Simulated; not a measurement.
# NiBr2, LDA +U with spin-orbit coupling: a self-consistent calculation at fixed positions

Program: an electronic-structure code (development build), plane waves with its own PAW datasets. The cell is a known structure type with other elements put in, then strained and with its atoms displaced. It was generated, and needn't be a real material.

## Input

Lengths are in Å, energies in eV and positions fractional. Keys for the starting density, mixing and convergence are left out.

```yaml
crystal:
  lattice:
    - [1.788976, 3.057142, 0.021274]
    - [-1.795244, 3.060761, 0.044305]
    - [-1.831884, 1.085125, 5.929648]
  atoms:
    - { symbol: Ni, position: [0.997042, 0.989277, 0.00607], spin: 2, spin_axis: [0.50505, 0.86307, 0.00601] }
    - { symbol: Br, position: [0.307032, 0.467407, 0.750892] }
    - { symbol: Br, position: [0.779596, 0.498644, 0.252018] }
kpoints:
  mp_grid: { grid: [6, 6, 3], shift: [0.0, 0.0, 0.0] }
magnetization:
  noncollinear: true
  spin_orbit: true
scf:
  occupations: { method: fermi_dirac, width: 0.037 }
hamiltonian:
  pseudopotentials: { kind: paw_fr }
  xc: lda
  hubbard:
    projectors: all-electron-ortho-atomic
    sites: [{ species: Ni, l: d, u_eff: 3.52 }]
basis:
  ecutwfc: 420
```

## Result

- Free energy: -11161.8402 eV per cell, -3720.6134 eV per atom (its zero depends on the PAW datasets)
- Energy extrapolated to zero smearing: -11161.8402 eV per cell
- Valence electrons: 32
- k-points at the start of the run: 108
- Spin: spinor wavefunctions
- Total spin moment of the cell: about (1.0, 1.7, 0.0) μB

Electrons near each atom are the smooth valence density's integral over a sphere (radii in Å: Ni 1.38, Br 1.40). The spheres may overlap, only waves up to 11 Å⁻¹ are summed, and the values aren't ionic charges. The spin moments are the program's own, under a smooth weight round each atom that overlaps its neighbours', so an atom can show some of a neighbour's spin and they needn't add up to the total.

| Atom | Electrons | Spin moment (x, y, z), μB |
|---|---|---|
| Ni 1 | 17.39 | 0.70, 1.20, 0.01 |
| Br 2 | 6.10 | 0.10, 0.17, 0.00 |
| Br 3 | 6.12 | 0.10, 0.17, 0.00 |

Eigenvalues of the Hubbard occupation matrices (spin and orbital together):

- Ni 1 3d: 0.29 0.33 0.99 0.99 0.99 0.99 1.00 1.00 1.00 1.00

Long-wave Fourier components of the smooth valence density, as the integral over the cell of the density times exp(-iG·r), in electrons:

| h k l | d, Å | Re | Im |
|---|---|---|---|
| 0 0 1 | 5.906 | 16.4 | -0.62 |
| 0 1 1 | 3.060 | 14.2 | 0.46 |
| 1 0 0 | 3.044 | 13.1 | 0.39 |
| 1 1 0 | 3.003 | 13.4 | 1.17 |
| 0 0 2 | 2.953 | 7.87 | -0.93 |
| 1 0 -1 | 2.918 | 8.11 | 2.18 |
| 1 1 1 | 2.910 | 8.01 | 1.59 |
| 0 1 0 | 2.902 | 8.00 | 0.33 |
| 0 1 2 | 2.563 | 16.4 | 0.23 |
| 1 0 1 | 2.534 | 16.0 | -1.29 |
| 1 1 -1 | 2.492 | 15.8 | 0.97 |
| 1 1 2 | 2.340 | 11.8 | 0.13 |
| 1 0 -2 | 2.329 | 11.9 | 1.08 |
| 0 1 -1 | 2.306 | 11.2 | 1.18 |

This state isn't known to be the ground state.
